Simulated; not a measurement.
# N2H4, revPBE0: a self-consistent calculation at fixed positions

Program: an electronic-structure code (development build), plane waves with its own PAW datasets. The system is an isolated atom, molecule or cluster in a periodic box.

## Input

Lengths are in Å, energies in eV and positions fractional. Keys for the starting density, mixing and convergence are left out.

```yaml
crystal:
  lattice:
    - [9.085672, 0.0, 0.0]
    - [0.0, 9.815836, 0.0]
    - [0.0, 0.0, 10.105129]
  atoms:
    - { symbol: "N", position: [0.467267605, 0.428407269, 0.474894834] }
    - { symbol: "N", position: [0.470331137, 0.559939467, 0.50296344] }
    - { symbol: H, position: [0.569060269, 0.398883721, 0.465997943] }
    - { symbol: H, position: [0.430939731, 0.434216633, 0.387464333] }
    - { symbol: H, position: [0.549444089, 0.601116279, 0.448965211] }
    - { symbol: H, position: [0.517072309, 0.562489538, 0.612535667] }
kpoints:
  mp_grid: { grid: [1, 1, 1], shift: [0, 0, 0] }
magnetization:
  spin_polarized: false
scf:
  occupations: { method: gaussian, width: 0.0121 }
hamiltonian:
  pseudopotentials: { kind: paw }
  xc: revpbe0
basis:
  ecutwfc: 420
```

## Result

- Free energy: -832.4861 eV per cell, -138.7477 eV per atom (its zero depends on the PAW datasets)
- Valence electrons: 14
- k-points at the start of the run: 1
- Spin: not polarised

Electrons near each atom are the smooth valence density's integral over a sphere (radii in Å: N 1.02, H 0.66). The spheres may overlap, only waves up to 11 Å⁻¹ are summed, and the values aren't ionic charges.

| Atom | Electrons |
|---|---|
| N 1 | 5.87 |
| N 2 | 5.62 |
| H 3 | 1.08 |
| H 4 | 1.14 |
| H 5 | 1.05 |
| H 6 | 0.74 |

Long-wave Fourier components of the smooth valence density, as its integral over the cell times exp(-iG·r), in electrons:

| h k l | d, Å | Re | Im |
|---|---|---|---|
| 0 0 1 | 10.105 | -13.0 | -1.06 |
| 0 1 0 | 9.816 | -12.0 | -0.35 |
| 1 0 0 | 9.086 | -12.9 | -1.76 |
| 0 1 1 | 7.041 | 10.5 | 1.21 |
| 0 1 -1 | 7.041 | 11.9 | -0.57 |
| 1 0 1 | 6.756 | 11.7 | 2.59 |
| 1 0 -1 | 6.756 | 12.2 | 0.69 |
| 1 1 0 | 6.668 | 10.9 | 1.84 |
| 1 -1 0 | 6.668 | 11.3 | 1.26 |
| 1 1 1 | 5.565 | -9.30 | -2.39 |
| 1 1 -1 | 5.565 | -11.0 | -1.04 |
| 1 -1 1 | 5.565 | -10.9 | -2.09 |
| 1 -1 -1 | 5.565 | -10.0 | -0.27 |
| 0 0 2 | 5.053 | 10.4 | 1.88 |

This state isn't known to be the ground state.
